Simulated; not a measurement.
# Gd2S2, LDA: a self-consistent calculation at fixed positions

Program: an electronic-structure code (development build), plane waves with its own PAW datasets. The cell is a known structure type with other elements put in, at an estimated volume, with no exact symmetry. It was generated, and needn't be a real material.

## Input

Lengths are in Å, energies in eV and positions fractional. Keys for the starting density, mixing and convergence are left out.

```yaml
crystal:
  lattice:
    - [-0.000174, 5.591024, 5.514502]
    - [2.686673, 0.044534, 2.712629]
    - [2.716979, 2.781196, 0.014228]
  atoms:
    - { symbol: Gd, position: [0.0093185, 0.910589, 0.02481], spin: 4.32, spin_axis: [0.19133, 0.67696, 0.71072] }
    - { symbol: S, position: [0.266474, 0.47471, 0.526204] }
    - { symbol: Gd, position: [0.5093185, 0.910589, 0.02481], spin: 4.32, spin_axis: [-0.93737, -0.31286, -0.15316] }
    - { symbol: S, position: [0.766474, 0.47471, 0.526204] }
kpoints:
  mp_grid: { grid: [3, 6, 6], shift: [0.0, 0.0, 0.0] }
magnetization:
  noncollinear: true
  spin_orbit: false
scf:
  occupations: { method: fermi_dirac }
hamiltonian:
  pseudopotentials: { kind: paw }
  xc: lda
basis:
  ecutwfc: 420
```

## Result

The moments were held by a constraint that the input above leaves out: spin_locking {"lock_directions": true}.

- Free energy: -20001.1646 eV per cell, -5000.2911 eV per atom (its zero depends on the PAW datasets)
- Energy extrapolated to zero smearing: -20001.1160 eV per cell
- Valence electrons: 48
- k-points at the start of the run: 56
- Spin: spinor wavefunctions
- Total spin moment of the cell: about (-5.1, 2.5, 3.8) μB

Electrons near each atom are the smooth valence density's integral over a sphere (radii in Å: Gd 1.40, S 1.32). The spheres may overlap, only waves up to 11 Å⁻¹ are summed, and the values aren't ionic charges. The spin moments are the program's own, under a smooth weight round each atom that overlaps its neighbours', so an atom can show some of a neighbour's spin and they needn't add up to the total.

| Atom | Electrons | Spin moment (x, y, z), μB |
|---|---|---|
| Gd 1 | 15.98 | 1.25, 4.42, 4.64 |
| S 2 | 5.58 | -0.01, 0.00, 0.00 |
| Gd 3 | 15.98 | -6.12, -2.04, -1.00 |
| S 4 | 5.58 | -0.01, 0.01, 0.01 |

Long-wave Fourier components of the smooth valence density, as its integral over the cell times exp(-iG·r), in electrons:

| h k l | d, Å | Re | Im |
|---|---|---|---|
| 2 0 0 | 3.176 | 16.1 | -1.35 |
| 2 1 1 | 3.176 | 15.3 | 7.55 |
| 0 0 1 | 3.155 | 15.9 | -2.44 |
| 0 1 0 | 3.108 | 12.7 | 10.6 |
| 2 0 1 | 2.765 | 23.0 | -6.91 |
| 2 1 0 | 2.727 | 21.7 | 8.01 |
| 0 1 1 | 2.702 | 21.7 | 7.45 |
| 4 1 1 | 1.963 | 13.8 | 1.50 |
| 2 1 2 | 1.944 | 13.7 | 1.08 |
| 2 0 -1 | 1.930 | 13.6 | 0.42 |
| 2 -1 0 | 1.922 | 10.8 | -8.13 |
| 0 1 -1 | 1.921 | 10.5 | 8.43 |
| 2 2 1 | 1.909 | 9.25 | 8.94 |
| 4 1 2 | 1.675 | 9.13 | 0.43 |
